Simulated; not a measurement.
# Tl2Sb2MnN2C2S2, a composed functional: a self-consistent calculation at fixed positions

Program: an electronic-structure code (development build), plane waves with its own PAW datasets. The cell is a stack of two films. It was generated, and needn't be a real material.

## Input

Lengths are in Å, energies in eV and positions fractional. Keys for the starting density, mixing and convergence are left out.

```yaml
crystal:
  lattice:
    - [3.897005, 0.007321, -0.007257]
    - [-0.011041, -5.98288, -0.040711]
    - [-0.020824, 0.077466, 11.237136]
  atoms:
    - { symbol: Tl, position: [0.268913, 0.352583, 0.112498] }
    - { symbol: Tl, position: [0.232094, 0.846427, 0.34633] }
    - { symbol: Sb, position: [0.74821, 0.870507, 0.110178] }
    - { symbol: Sb, position: [0.719026, 0.3732, 0.348707] }
    - { symbol: Mn, position: [0.234883, 0.451177, 0.91449] }
    - { symbol: "N", position: [0.213942, 0.205125, 0.759538] }
    - { symbol: "N", position: [0.703111, 0.457966, 0.555468] }
    - { symbol: C, position: [0.267968, 0.106705, 0.665828] }
    - { symbol: C, position: [0.709524, 0.56219, 0.655146] }
    - { symbol: S, position: [0.255581, 0.992603, 0.536523] }
    - { symbol: S, position: [0.732498, 0.640582, 0.792915] }
kpoints:
  mp_grid: { grid: [5, 3, 2], shift: [0.5, 0.5, 0.0] }
magnetization:
  spin_polarized: false
scf:
  occupations: { method: methfessel_paxton, width: 0.0135 }
  lower_state_search: "off"
hamiltonian:
  pseudopotentials: { kind: paw }
  xc: { exchange: r2scan, correlation: pbesol }
basis:
  ecutwfc: 500
```

## Result

- Free energy: -42954.7295 eV per cell, -3904.9754 eV per atom (its zero depends on the PAW datasets)
- Energy extrapolated to zero smearing: -42954.7295 eV per cell
- Valence electrons: 101
- k-points at the start of the run: 16
- Spin: not polarised

Electrons near each atom are the smooth valence density's integral over a sphere (radii in Å: Tl 1.40, Sb 1.40, Mn 1.40, N 1.02, C 1.06, S 1.32). The spheres may overlap, only waves up to 11 Å⁻¹ are summed, and the values aren't ionic charges.

| Atom | Electrons |
|---|---|
| Tl 1 | 11.39 |
| Tl 2 | 11.35 |
| Sb 3 | 12.85 |
| Sb 4 | 12.82 |
| Mn 5 | 14.15 |
| N 6 | 5.20 |
| N 7 | 5.08 |
| C 8 | 4.72 |
| C 9 | 4.49 |
| S 10 | 5.94 |
| S 11 | 5.71 |

Long-wave Fourier components of the smooth valence density, as its integral over the cell times exp(-iG·r), in electrons:

| h k l | d, Å | Re | Im |
|---|---|---|---|
| 0 0 1 | 11.236 | 5.16 | -11.6 |
| 0 1 0 | 5.982 | -14.9 | -6.07 |
| 0 0 2 | 5.618 | -1.22 | 2.54 |
| 0 1 -1 | 5.311 | -12.2 | 7.14 |
| 0 1 1 | 5.251 | -3.82 | -8.36 |
| 0 1 -2 | 4.124 | -5.16 | 14.0 |
| 0 1 2 | 4.068 | -0.80 | -14.5 |
| 1 0 0 | 3.897 | -2.88 | -8.27 |
| 0 0 3 | 3.745 | 5.52 | -9.55 |
| 1 0 -1 | 3.686 | -6.27 | -10.3 |
| 1 0 1 | 3.678 | 10.9 | -7.50 |
| 1 -1 0 | 3.271 | 13.3 | -3.84 |
| 1 1 0 | 3.260 | -7.40 | -0.85 |
| 1 0 -2 | 3.208 | -9.94 | -6.02 |

This state isn't known to be the ground state.
